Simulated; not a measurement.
# HgCd4As3, r2SCAN: a self-consistent calculation at fixed positions

Program: an electronic-structure code (development build), plane waves with its own PAW datasets. The cell is a known structure type with other elements put in, then strained and with its atoms displaced. It was generated, and needn't be a real material.

## Input

Lengths are in Å, energies in eV and positions fractional. Keys for the starting density, mixing and convergence are left out.

```yaml
crystal:
  lattice:
    - [2.247577, 3.866395, -0.150159]
    - [-2.209138, 3.844201, 0.117107]
    - [-0.686408, -2.618294, 11.360948]
  atoms:
    - { symbol: Hg, position: [0.499627, 0.502101, 0.499407] }
    - { symbol: Cd, position: [0.060431, 0.125458, 0.263166] }
    - { symbol: Cd, position: [0.900347, 0.933305, 0.732899] }
    - { symbol: Cd, position: [0.318526, 0.252987, 0.889248] }
    - { symbol: Cd, position: [0.688211, 0.705167, 0.114045] }
    - { symbol: As, position: [0.168453, 0.297978, 0.65884] }
    - { symbol: As, position: [0.761435, 0.807653, 0.346697] }
    - { symbol: As, position: [0.989595, 0.995848, 0.007246] }
kpoints:
  mp_grid: { grid: [5, 5, 2], shift: [0.5, 0.5, 0.0] }
magnetization:
  spin_polarized: false
scf:
  occupations: { method: gaussian, width: 0.06 }
  lower_state_search: "off"
hamiltonian:
  pseudopotentials: { kind: paw }
  xc: r2scan
basis:
  ecutwfc: 500
```

## Result

- Free energy: -61494.2912 eV per cell, -7686.7864 eV per atom (its zero depends on the PAW datasets)
- Energy extrapolated to zero smearing: -61494.2884 eV per cell
- Valence electrons: 145
- k-points at the start of the run: 26
- Spin: not polarised

Electrons near each atom are the smooth valence density's integral over a sphere (radii in Å: Hg 1.40, Cd 1.40, As 1.40). The spheres may overlap, only waves up to 11 Å⁻¹ are summed, and the values aren't ionic charges.

| Atom | Electrons |
|---|---|
| Hg 1 | 18.50 |
| Cd 2 | 18.75 |
| Cd 3 | 18.75 |
| Cd 4 | 18.73 |
| Cd 5 | 18.74 |
| As 6 | 14.07 |
| As 7 | 14.02 |
| As 8 | 14.07 |

Long-wave Fourier components of the smooth valence density, as its integral over the cell times exp(-iG·r), in electrons:

| h k l | d, Å | Re | Im |
|---|---|---|---|
| 0 0 1 | 11.289 | 4.78 | -0.81 |
| 0 0 2 | 5.644 | -8.62 | -1.69 |
| 1 0 -1 | 3.853 | -10.7 | -2.28 |
| 0 1 0 | 3.846 | 17.8 | -5.02 |
| 1 1 -1 | 3.834 | 19.6 | -1.81 |
| 1 0 0 | 3.788 | 17.7 | 5.73 |
| 0 0 3 | 3.763 | 11.9 | -2.10 |
| 1 1 0 | 3.753 | -7.58 | -0.39 |
| 0 1 -1 | 3.657 | -0.67 | 0.39 |
| 0 1 1 | 3.625 | 39.5 | -1.41 |
| 1 0 -2 | 3.519 | -43.1 | 3.39 |
| 1 1 -2 | 3.519 | 33.0 | 3.70 |
| 1 0 1 | 3.377 | 30.4 | 0.64 |
| 1 1 1 | 3.340 | -41.0 | -3.12 |

This state isn't known to be the ground state.
